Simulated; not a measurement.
# Ca4Ir4O11, r2SCAN: a self-consistent calculation at fixed positions

Program: an electronic-structure code (development build), plane waves with its own PAW datasets. The cell is a crystal's, with a point defect. It was generated, and needn't be a real material.

## Input

Lengths are in Å, energies in eV and positions fractional. Keys for the starting density, mixing and convergence are left out.

```yaml
crystal:
  lattice:
    - [6.140012, 0.007945, 0.009421]
    - [1.5287, -4.882213, -0.001906]
    - [3.05893, -0.002343, -7.242184]
  atoms:
    - { symbol: Ca, position: [0.253377, 0.496545, 0.753957] }
    - { symbol: Ca, position: [0.755086, 0.499514, 0.750205] }
    - { symbol: Ca, position: [0.258231, 0.497015, 0.245577] }
    - { symbol: Ca, position: [0.754147, 0.490994, 0.255237] }
    - { symbol: Ir, position: [0.001563, 0.003249, 0.009785] }
    - { symbol: Ir, position: [0.492326, 0.009878, 0.006285] }
    - { symbol: Ir, position: [0.24183, 0.993128, 0.498064] }
    - { symbol: Ir, position: [0.750469, 0.008634, 0.496236] }
    - { symbol: O, position: [0.094582, 0.158566, 0.741852] }
    - { symbol: O, position: [0.586673, 0.144963, 0.756478] }
    - { symbol: O, position: [0.909611, 0.844523, 0.251022] }
    - { symbol: O, position: [0.327693, 0.75228, 0.958271] }
    - { symbol: O, position: [0.837108, 0.757858, 0.960557] }
    - { symbol: O, position: [0.461551, 0.231613, 0.457021] }
    - { symbol: O, position: [0.959113, 0.243283, 0.453949] }
    - { symbol: O, position: [0.173514, 0.239852, 0.031902] }
    - { symbol: O, position: [0.679459, 0.251581, 0.04259] }
    - { symbol: O, position: [0.025502, 0.748403, 0.552748] }
    - { symbol: O, position: [0.543995, 0.753819, 0.540926] }
kpoints:
  mp_grid: { grid: [4, 4, 3], shift: [0.0, 0.0, 0.0] }
magnetization:
  spin_polarized: false
scf:
  occupations: { method: cold, width: 0.2862 }
  lower_state_search: "off"
hamiltonian:
  pseudopotentials: { kind: paw }
  xc: r2scan
basis:
  ecutwfc: 500
```

## Result

- Free energy: -61339.3290 eV per cell, -3228.3857 eV per atom (its zero depends on the PAW datasets)
- Energy extrapolated to zero smearing: -61339.3402 eV per cell
- Valence electrons: 174
- k-points at the start of the run: 26
- Spin: not polarised

Electrons near each atom are the smooth valence density's integral over a sphere (radii in Å: Ca 1.40, Ir 1.40, O 0.95). The spheres may overlap, only waves up to 11 Å⁻¹ are summed, and the values aren't ionic charges.

| Atom | Electrons |
|---|---|
| Ca 1 | 8.68 |
| Ca 2 | 8.65 |
| Ca 3 | 8.58 |
| Ca 4 | 8.63 |
| Ir 5 | 16.95 |
| Ir 6 | 16.55 |
| Ir 7 | 16.55 |
| Ir 8 | 16.89 |
| O 9 | 5.79 |
| O 10 | 5.82 |
| O 11 | 5.85 |
| O 12 | 5.80 |
| O 13 | 5.77 |
| O 14 | 5.82 |
| O 15 | 5.84 |
| O 16 | 5.89 |
| O 17 | 5.80 |
| O 18 | 5.79 |
| O 19 | 5.77 |

Long-wave Fourier components of the smooth valence density, as its integral over the cell times exp(-iG·r), in electrons:

| h k l | d, Å | Re | Im |
|---|---|---|---|
| 0 0 1 | 7.247 | 0.31 | 4.07 |
| 1 0 0 | 5.441 | 5.64 | 2.53 |
| 1 0 1 | 5.428 | 2.97 | -6.27 |
| 0 1 0 | 4.884 | 34.2 | -6.33 |
| 1 1 0 | 4.266 | 0.97 | 4.87 |
| 1 1 1 | 4.263 | 4.23 | -1.33 |
| 0 1 1 | 4.053 | 0.96 | 0.20 |
| 0 1 -1 | 4.047 | -1.89 | -1.93 |
| 1 0 -1 | 3.735 | -3.93 | 2.13 |
| 1 0 2 | 3.722 | -3.74 | -4.20 |
| 0 0 2 | 3.623 | 38.8 | -0.98 |
| 1 1 -1 | 3.279 | -4.60 | 2.46 |
| 1 1 2 | 3.276 | 1.16 | -5.86 |
| 1 -1 0 | 3.220 | 3.61 | -3.28 |

This state isn't known to be the ground state.
